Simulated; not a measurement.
# SeO2Gd2, a composed functional: a self-consistent calculation at fixed positions

Program: an electronic-structure code (development build), plane waves with its own PAW datasets. The cell is strained, with displaced atoms. It was generated, and needn't be a real material.

## Input

Lengths are in Å, energies in eV and positions fractional. Keys for the starting density, mixing and convergence are left out.

```yaml
crystal:
  lattice:
    - [3.878136, 0.010822, -0.03723]
    - [-1.929695, 3.33273, 0.001777]
    - [-0.065886, -0.034409, 6.837896]
  atoms:
    - { symbol: Se, position: [0.94627, 0.036435, 0.996567] }
    - { symbol: O, position: [0.325762, 0.663536, 0.61204] }
    - { symbol: O, position: [0.668773, 0.301369, 0.402724] }
    - { symbol: Gd, position: [0.364403, 0.670724, 0.282003] }
    - { symbol: Gd, position: [0.659536, 0.309662, 0.723199] }
kpoints:
  mp_grid: { grid: [5, 5, 3], shift: [0.0, 0.5, 0.0] }
magnetization:
  spin_polarized: false
scf:
  occupations: { method: fermi_dirac }
  lower_state_search: standard
hamiltonian:
  pseudopotentials: { kind: paw }
  xc: { exchange: r2scan, correlation: pbe }
basis:
  ecutwfc: 500
```

## Result

- Free energy: -25298.5482 eV per cell, -5059.7096 eV per atom (its zero depends on the PAW datasets)
- Energy extrapolated to zero smearing: -25298.4178 eV per cell
- Valence electrons: 64
- k-points at the start of the run: 38
- Spin: not polarised

Electrons near each atom are the smooth valence density's integral over a sphere (radii in Å: Se 1.40, O 0.95, Gd 1.40). The spheres may overlap, only waves up to 11 Å⁻¹ are summed, and the values aren't ionic charges.

| Atom | Electrons |
|---|---|
| Se 1 | 15.33 |
| O 2 | 5.73 |
| O 3 | 5.74 |
| Gd 4 | 15.81 |
| Gd 5 | 15.88 |

Long-wave Fourier components of the smooth valence density, as its integral over the cell times exp(-iG·r), in electrons:

| h k l | d, Å | Re | Im |
|---|---|---|---|
| 0 0 1 | 6.837 | -0.14 | 0.85 |
| 0 0 2 | 3.418 | -7.20 | 0.99 |
| 1 0 0 | 3.361 | -7.30 | 4.85 |
| 1 -1 0 | 3.345 | -6.65 | 8.35 |
| 0 1 0 | 3.338 | -2.34 | -3.72 |
| 1 0 -1 | 3.042 | 28.0 | 2.25 |
| 1 -1 -1 | 3.018 | 2.01 | 7.30 |
| 0 1 -1 | 3.011 | 1.77 | -2.79 |
| 1 -1 1 | 2.991 | 28.7 | 3.08 |
| 1 0 1 | 2.991 | 4.58 | 4.93 |
| 0 1 1 | 2.988 | 28.8 | -1.48 |
| 1 0 -2 | 2.423 | 19.1 | 3.14 |
| 1 -1 -2 | 2.405 | 13.6 | 3.33 |
| 0 1 -2 | 2.400 | 13.6 | -2.87 |

This state isn't known to be the ground state.
